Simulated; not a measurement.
# NS2Si6Sb, r2SCAN: a self-consistent calculation at fixed positions

Program: an electronic-structure code (development build), plane waves with its own PAW datasets. The cell is a known structure type with other elements put in, at an estimated volume. It was generated, and needn't be a real material.

## Input

Lengths are in Å, energies in eV and positions fractional. Keys for the starting density, mixing and convergence are left out.

```yaml
crystal:
  lattice:
    - [0.0, 0.0, 6.412187]
    - [4.216897, -3.616945, 3.206094]
    - [4.216897, 3.616945, -3.206094]
  atoms:
    - { symbol: "N", position: [0.0, 0.5, 0.5] }
    - { symbol: S, position: [0.1834, 0.3166, 0.6834] }
    - { symbol: S, position: [0.8166, 0.6834, 0.3166] }
    - { symbol: Si, position: [0.2947, 0.7053, 0.2947] }
    - { symbol: Si, position: [0.7053, 0.2947, 0.7053] }
    - { symbol: Sb, position: [0.0, 0.0, 0.0] }
    - { symbol: Si, position: [0.2389, 0.1778, 0.1778] }
    - { symbol: Si, position: [0.2389, 0.8222, 0.8222] }
    - { symbol: Si, position: [0.7611, 0.1778, 0.1778] }
    - { symbol: Si, position: [0.7611, 0.8222, 0.8222] }
kpoints:
  mp_grid: { grid: [4, 4, 4], shift: [0.0, 0.5, 0.5] }
magnetization:
  spin_polarized: false
scf:
  occupations: { method: gaussian, width: 0.0177 }
  lower_state_search: "off"
hamiltonian:
  pseudopotentials: { kind: paw }
  xc: r2scan
basis:
  ecutwfc: 500
```

## Result

- Free energy: -12502.3371 eV per cell, -1250.2337 eV per atom (its zero depends on the PAW datasets)
- Energy extrapolated to zero smearing: -12502.3363 eV per cell
- Valence electrons: 56
- k-points at the start of the run: 17
- Spin: not polarised

Electrons near each atom are the smooth valence density's integral over a sphere (radii in Å: N 1.02, S 1.32, Si 1.40, Sb 1.40). The spheres may overlap, only waves up to 11 Å⁻¹ are summed, and the values aren't ionic charges.

| Atom | Electrons |
|---|---|
| N 1 | 6.23 |
| S 2 | 6.71 |
| S 3 | 6.71 |
| Si 4 | 3.35 |
| Si 5 | 3.35 |
| Sb 6 | 14.92 |
| Si 7 | 3.29 |
| Si 8 | 3.29 |
| Si 9 | 3.29 |
| Si 10 | 3.29 |

Long-wave Fourier components of the smooth valence density, as its integral over the cell times exp(-iG·r), in electrons:

| h k l | d, Å | Re | Im |
|---|---|---|---|
| 0 0 1 | 5.491 | 7.60 | 0.00 |
| 0 1 0 | 5.491 | 7.60 | 0.00 |
| 1 0 -1 | 5.104 | 4.39 | 0.00 |
| 1 1 0 | 5.104 | 4.39 | 0.00 |
| 1 0 0 | 4.798 | 18.8 | 0.00 |
| 1 1 -1 | 4.798 | 18.8 | 0.00 |
| 0 1 1 | 4.217 | 21.9 | 0.00 |
| 0 1 -1 | 3.617 | 12.9 | 0.00 |
| 2 1 -1 | 3.206 | 16.2 | 0.00 |
| 1 0 -2 | 3.168 | 14.2 | 0.00 |
| 1 1 1 | 3.168 | 14.2 | 0.00 |
| 1 2 0 | 3.168 | 14.2 | 0.00 |
| 1 -1 -1 | 3.168 | 14.2 | 0.00 |
| 1 -1 0 | 2.951 | 7.32 | 0.00 |

This state isn't known to be the ground state.
